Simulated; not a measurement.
# Sn2F6, r2SCAN: a self-consistent calculation at fixed positions

Program: an electronic-structure code (development build), plane waves with its own PAW datasets. The cell matches entry 1546375 of the Crystallography Open Database, at 0.991 times its volume per atom.

## Input

Lengths are in Å, energies in eV and positions fractional. Keys for the starting density, mixing and convergence are left out.

```yaml
crystal:
  lattice:
    - [0.0, 4.147618, 4.147618]
    - [4.147618, 0.0, 4.147618]
    - [4.147618, 4.147618, 0.0]
  atoms:
    - { symbol: Sn, position: [0.0, 0.0, 0.0] }
    - { symbol: Sn, position: [0.5, 0.5, 0.5] }
    - { symbol: F, position: [0.724, 0.276, 0.276] }
    - { symbol: F, position: [0.276, 0.724, 0.276] }
    - { symbol: F, position: [0.276, 0.724, 0.724] }
    - { symbol: F, position: [0.724, 0.276, 0.724] }
    - { symbol: F, position: [0.276, 0.276, 0.724] }
    - { symbol: F, position: [0.724, 0.724, 0.276] }
kpoints:
  mp_grid: { grid: [4, 4, 4], shift: [0.0, 0.0, 0.0] }
magnetization:
  spin_polarized: false
scf:
  occupations: { method: fermi_dirac }
  lower_state_search: "off"
hamiltonian:
  pseudopotentials: { kind: paw }
  xc: r2scan
basis:
  ecutwfc: 500
```

## Result

- Free energy: -16937.6823 eV per cell, -2117.2103 eV per atom (its zero depends on the PAW datasets)
- Energy extrapolated to zero smearing: -16937.6823 eV per cell
- Valence electrons: 70
- k-points at the start of the run: 8
- Spin: not polarised

Electrons near each atom are the smooth valence density's integral over a sphere (radii in Å: Sn 1.40, F 0.96). The spheres may overlap, only waves up to 11 Å⁻¹ are summed, and the values aren't ionic charges.

| Atom | Electrons |
|---|---|
| Sn 1 | 11.99 |
| Sn 2 | 14.02 |
| F 3 | 6.84 |
| F 4 | 6.84 |
| F 5 | 6.84 |
| F 6 | 6.84 |
| F 7 | 6.84 |
| F 8 | 6.84 |

Long-wave Fourier components of the smooth valence density, as its integral over the cell times exp(-iG·r), in electrons:

| h k l | d, Å | Re | Im |
|---|---|---|---|
| 0 0 1 | 4.789 | -6.17 | 0.00 |
| 0 1 0 | 4.789 | -6.17 | 0.00 |
| 1 0 0 | 4.789 | -6.17 | 0.00 |
| 1 1 1 | 4.789 | -6.17 | 0.00 |
| 0 1 1 | 4.148 | 33.0 | 0.00 |
| 1 0 1 | 4.148 | 33.0 | 0.00 |
| 1 1 0 | 4.148 | 33.0 | 0.00 |
| 0 1 -1 | 2.933 | 6.08 | 0.00 |
| 1 0 -1 | 2.933 | 6.08 | 0.00 |
| 1 1 2 | 2.933 | 6.08 | 0.00 |
| 1 2 1 | 2.933 | 6.08 | 0.00 |
| 1 -1 0 | 2.933 | 6.08 | 0.00 |
| 2 1 1 | 2.933 | 6.08 | 0.00 |
| 0 1 2 | 2.501 | 1.47 | 0.00 |

This state isn't known to be the ground state.
